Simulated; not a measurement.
# Ba4Cl8, r2SCAN: a self-consistent calculation at fixed positions

Program: an electronic-structure code (development build), plane waves with its own PAW datasets. The cell is a known structure type with other elements put in, at an estimated volume. It was generated, and needn't be a real material.

## Input

Lengths are in Å, energies in eV and positions fractional. Keys for the starting density, mixing and convergence are left out.

```yaml
crystal:
  lattice:
    - [7.928643, 0.0, 0.0]
    - [0.0, 4.751955, 0.0]
    - [0.0, 0.0, 9.510232]
  atoms:
    - { symbol: Ba, position: [0.2491, 0.25, 0.1179] }
    - { symbol: Ba, position: [0.2509, 0.75, 0.6179] }
    - { symbol: Ba, position: [0.7491, 0.25, 0.3821] }
    - { symbol: Ba, position: [0.7509, 0.75, 0.8821] }
    - { symbol: Cl, position: [0.1431, 0.25, 0.4299] }
    - { symbol: Cl, position: [0.3569, 0.75, 0.9299] }
    - { symbol: Cl, position: [0.6431, 0.25, 0.0701] }
    - { symbol: Cl, position: [0.8569, 0.75, 0.5701] }
    - { symbol: Cl, position: [0.0287, 0.25, 0.8293] }
    - { symbol: Cl, position: [0.4713, 0.75, 0.3293] }
    - { symbol: Cl, position: [0.5287, 0.25, 0.6707] }
    - { symbol: Cl, position: [0.9713, 0.75, 0.1707] }
kpoints:
  mp_grid: { grid: [3, 4, 2], shift: [0.0, 0.0, 0.0] }
magnetization:
  spin_polarized: false
scf:
  occupations: { method: cold, width: 0.0255 }
  lower_state_search: "off"
hamiltonian:
  pseudopotentials: { kind: paw }
  xc: r2scan
total_charge: 1
basis:
  ecutwfc: 500
```

## Result

- Free energy: -32564.5829 eV per cell, -2713.7152 eV per atom (its zero depends on the PAW datasets)
- Energy extrapolated to zero smearing: -32564.5831 eV per cell
- Valence electrons: 95
- k-points at the start of the run: 12
- Spin: not polarised

Electrons near each atom are the smooth valence density's integral over a sphere (radii in Å: Ba 1.40, Cl 1.28). The spheres may overlap, only waves up to 11 Å⁻¹ are summed, and the values aren't ionic charges.

| Atom | Electrons |
|---|---|
| Ba 1 | 7.28 |
| Ba 2 | 7.28 |
| Ba 3 | 7.28 |
| Ba 4 | 7.28 |
| Cl 5 | 6.22 |
| Cl 6 | 6.22 |
| Cl 7 | 6.22 |
| Cl 8 | 6.22 |
| Cl 9 | 6.16 |
| Cl 10 | 6.16 |
| Cl 11 | 6.16 |
| Cl 12 | 6.16 |

Long-wave Fourier components of the smooth valence density, as its integral over the cell times exp(-iG·r), in electrons:

| h k l | d, Å | Re | Im |
|---|---|---|---|
| 1 0 1 | 6.090 | -2.13 | 0.00 |
| 1 0 -1 | 6.090 | -2.13 | 0.00 |
| 0 0 2 | 4.755 | 4.28 | 0.00 |
| 0 1 1 | 4.251 | -5.59 | 0.00 |
| 0 1 -1 | 4.251 | 5.59 | 0.00 |
| 1 0 2 | 4.078 | -6.04 | 0.00 |
| 1 0 -2 | 4.078 | 6.04 | 0.00 |
| 2 0 0 | 3.964 | -6.73 | 0.00 |
| 1 1 1 | 3.746 | -2.67 | 0.00 |
| 1 1 -1 | 3.746 | -2.67 | 0.00 |
| 1 -1 1 | 3.746 | 2.67 | 0.00 |
| 1 -1 -1 | 3.746 | 2.67 | 0.00 |
| 2 0 1 | 3.659 | -2.13 | 0.00 |
| 2 0 -1 | 3.659 | 2.13 | 0.00 |

This state isn't known to be the ground state.
